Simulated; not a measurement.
# Mg2BaP2, PBEsol with spin-orbit coupling: a self-consistent calculation at fixed positions

Program: an electronic-structure code (development build), plane waves with its own PAW datasets. The cell is a known structure type with other elements put in, at an estimated volume. It was generated, and needn't be a real material.

## Input

Lengths are in Å, energies in eV and positions fractional. Keys for the starting density, mixing and convergence are left out.

```yaml
crystal:
  lattice:
    - [0.0, 4.012728, 0.0]
    - [4.012728, 0.0, 0.0]
    - [2.006364, 2.006364, -6.500828]
  atoms:
    - { symbol: Mg, position: [0.75, 0.25, 0.5] }
    - { symbol: Mg, position: [0.25, 0.75, 0.5] }
    - { symbol: Ba, position: [0.0, 0.0, 0.0] }
    - { symbol: P, position: [0.3456, 0.3456, 0.3088] }
    - { symbol: P, position: [0.6544, 0.6544, 0.6912] }
kpoints:
  mp_grid: { grid: [5, 5, 3], shift: [0.0, 0.0, 0.0] }
magnetization:
  noncollinear: true
  spin_orbit: true
scf:
  occupations: { method: cold, width: 0.1245 }
hamiltonian:
  pseudopotentials: { kind: paw_fr }
  xc: pbesol
basis:
  ecutwfc: 420
```

## Result

- Free energy: -11175.0362 eV per cell, -2235.0072 eV per atom (its zero depends on the PAW datasets)
- Energy extrapolated to zero smearing: -11175.0362 eV per cell
- Valence electrons: 40
- k-points at the start of the run: 24
- Spin: spinor wavefunctions, with every site's spin moment under 0.01 μB

Electrons near each atom are the smooth valence density's integral over a sphere (radii in Å: Mg 1.40, Ba 1.40, P 1.39). The spheres may overlap, only waves up to 11 Å⁻¹ are summed, and the values aren't ionic charges.

| Atom | Electrons |
|---|---|
| Mg 1 | 9.62 |
| Mg 2 | 9.62 |
| Ba 3 | 7.35 |
| P 4 | 4.76 |
| P 5 | 4.76 |

Long-wave Fourier components of the smooth valence density, as the integral over the cell of the density times exp(-iG·r), in electrons:

| h k l | d, Å | Re | Im |
|---|---|---|---|
| 0 0 1 | 6.501 | -13.5 | 0.00 |
| 0 1 0 | 3.834 | 1.66 | 0.00 |
| 0 1 1 | 3.834 | 1.66 | 0.00 |
| 1 0 0 | 3.834 | 1.66 | 0.00 |
| 1 0 1 | 3.834 | 1.66 | 0.00 |
| 0 0 2 | 3.250 | 15.4 | 0.00 |
| 0 1 2 | 2.944 | 6.82 | 0.00 |
| 0 1 -1 | 2.944 | 6.82 | 0.00 |
| 1 0 2 | 2.944 | 6.82 | 0.00 |
| 1 0 -1 | 2.944 | 6.82 | 0.00 |
| 1 1 1 | 2.837 | -7.52 | 0.00 |
| 1 -1 0 | 2.837 | -7.52 | 0.00 |
| 1 1 0 | 2.600 | 14.9 | 0.00 |
| 1 1 2 | 2.600 | 14.9 | 0.00 |

This state isn't known to be the ground state.
